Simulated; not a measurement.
# Se2Au3CsS, PBEsol: a self-consistent calculation at fixed positions

Program: an electronic-structure code (development build), plane waves with its own PAW datasets. The cell is a crystal's, with a point defect. It was generated, and needn't be a real material.

## Input

Lengths are in Å, energies in eV and positions fractional. Keys for the starting density, mixing and convergence are left out.

```yaml
crystal:
  lattice:
    - [6.728928, -0.091765, -0.109121]
    - [-3.443935, 5.792051, -0.079677]
    - [-0.090428, -0.12845, 5.311897]
  atoms:
    - { symbol: Se, position: [0.648914, 0.328621, 0.352012] }
    - { symbol: Se, position: [0.371449, 0.699823, 0.669986] }
    - { symbol: Au, position: [0.499939, 0.997157, 0.014288] }
    - { symbol: Au, position: [0.02916, 0.512337, 0.004812] }
    - { symbol: Au, position: [0.528842, 0.500834, 0.010233] }
    - { symbol: Cs, position: [0.99452, 0.995467, 0.502571] }
    - { symbol: S, position: [0.324308, 0.586157, 0.309981] }
kpoints:
  mp_grid: { grid: [3, 3, 4], shift: [0.0, 0.0, 0.0] }
magnetization:
  spin_polarized: false
scf:
  occupations: { method: methfessel_paxton, width: 0.0368 }
  lower_state_search: "off"
hamiltonian:
  pseudopotentials: { kind: paw }
  xc: pbesol
total_charge: -1
basis:
  ecutwfc: 420
```

## Result

- Free energy: -56330.6660 eV per cell, -8047.2380 eV per atom (its zero depends on the PAW datasets)
- Energy extrapolated to zero smearing: -56330.6659 eV per cell
- Valence electrons: 105
- k-points at the start of the run: 19
- Spin: not polarised

Electrons near each atom are the smooth valence density's integral over a sphere (radii in Å: Se 1.40, Au 1.40, Cs 1.40, S 1.32). The spheres may overlap, only waves up to 11 Å⁻¹ are summed, and the values aren't ionic charges.

| Atom | Electrons |
|---|---|
| Se 1 | 15.01 |
| Se 2 | 15.48 |
| Au 3 | 17.87 |
| Au 4 | 17.83 |
| Au 5 | 17.89 |
| Cs 6 | 6.70 |
| S 7 | 5.83 |

Long-wave Fourier components of the smooth valence density, as its integral over the cell times exp(-iG·r), in electrons:

| h k l | d, Å | Re | Im |
|---|---|---|---|
| 1 -1 0 | 5.876 | -23.6 | 3.57 |
| 0 1 0 | 5.739 | -25.4 | 5.18 |
| 1 0 0 | 5.731 | -30.6 | -2.81 |
| 0 0 1 | 5.305 | 25.5 | -6.13 |
| 1 0 -1 | 4.001 | -22.6 | -2.43 |
| 0 1 -1 | 3.993 | 5.36 | -2.93 |
| 1 -1 -1 | 3.948 | 2.67 | -0.87 |
| 1 -1 1 | 3.928 | -28.1 | -0.39 |
| 0 1 1 | 3.805 | -28.9 | 5.85 |
| 1 0 1 | 3.794 | 3.80 | 0.99 |
| 1 -2 0 | 3.367 | 15.8 | 2.31 |
| 2 -1 0 | 3.362 | 17.5 | 6.04 |
| 1 1 0 | 3.285 | 15.1 | -0.81 |
| 2 -2 0 | 2.938 | 21.2 | -7.74 |

This state isn't known to be the ground state.
